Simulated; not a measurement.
# AgNMn3, PBEsol: a self-consistent calculation at fixed positions

Program: an electronic-structure code (development build), plane waves with its own PAW datasets. The cell matches entry 1509463 of the Crystallography Open Database, at 0.996 times its volume per atom.

## Input

Lengths are in Å, energies in eV and positions fractional. Keys for the starting density, mixing and convergence are left out.

```yaml
crystal:
  lattice:
    - [4.01396492, 0.0, 0.0]
    - [0.0, 4.01396492, 0.0]
    - [0.0, 0.0, 4.01396492]
  atoms:
    - { symbol: Ag, position: [0.0, 0.0, 0.0] }
    - { symbol: "N", position: [0.5, 0.5, 0.5] }
    - { symbol: Mn, position: [0.0, 0.5, 0.5], spin: 4.5, spin_axis: [0.44721, 0.0, 0.89443] }
    - { symbol: Mn, position: [0.5, 0.0, 0.5], spin: 4.5, spin_axis: [0.44721, 0.0, -0.89443] }
    - { symbol: Mn, position: [0.5, 0.5, 0.0], spin: 4.5, spin_axis: [0.44721, 0.0, 0.89443] }
kpoints:
  mp_grid: { grid: [5, 5, 5], shift: [0.0, 0.0, 0.0] }
magnetization:
  noncollinear: true
  spin_orbit: false
scf:
  occupations: { method: fermi_dirac, width: 0.0173 }
hamiltonian:
  pseudopotentials: { kind: paw }
  xc: pbesol
basis:
  ecutwfc: 420
```

## Result

- Free energy: -19507.4124 eV per cell, -3901.4825 eV per atom (its zero depends on the PAW datasets)
- Energy extrapolated to zero smearing: -19507.4109 eV per cell
- Valence electrons: 69
- k-points at the start of the run: 125 (the crystal's symmetry wasn't imposed)
- Spin: spinor wavefunctions
- Total spin moment of the cell: about (3.7, 0.0, 0.8) μB

Electrons near each atom are the smooth valence density's integral over a sphere (radii in Å: Ag 1.40, N 1.02, Mn 1.40). The spheres may overlap, only waves up to 11 Å⁻¹ are summed, and the values aren't ionic charges. The spin moments are the program's own, under a smooth weight round each atom that overlaps its neighbours', so an atom can show some of a neighbour's spin and they needn't add up to the total.

| Atom | Electrons | Spin moment (x, y, z), μB |
|---|---|---|
| Ag 1 | 18.22 | 0.03, 0.00, 0.01 |
| N 2 | 5.05 | 0.21, 0.00, 0.05 |
| Mn 3 | 14.63 | 0.86, 2.30, 1.56 |
| Mn 4 | 14.63 | 1.75, 0.00, -2.32 |
| Mn 5 | 14.63 | 0.86, -2.30, 1.56 |

Long-wave Fourier components of the smooth valence density, as its integral over the cell times exp(-iG·r), in electrons:

| h k l | d, Å | Re | Im |
|---|---|---|---|
| 0 0 1 | 4.014 | -1.00 | 0.00 |
| 0 1 0 | 4.014 | -1.00 | 0.00 |
| 1 0 0 | 4.014 | -1.00 | 0.00 |
| 0 1 1 | 2.838 | 5.25 | 0.00 |
| 0 1 -1 | 2.838 | 5.25 | 0.00 |
| 1 0 1 | 2.838 | 5.25 | 0.00 |
| 1 0 -1 | 2.838 | 5.25 | 0.00 |
| 1 1 0 | 2.838 | 5.25 | 0.00 |
| 1 -1 0 | 2.838 | 5.25 | 0.00 |
| 1 1 1 | 2.317 | 33.1 | 0.00 |
| 1 1 -1 | 2.317 | 33.1 | 0.00 |
| 1 -1 1 | 2.317 | 33.1 | 0.00 |
| 1 -1 -1 | 2.317 | 33.1 | 0.00 |
| 0 0 2 | 2.007 | 33.0 | 0.00 |

This state isn't known to be the ground state.
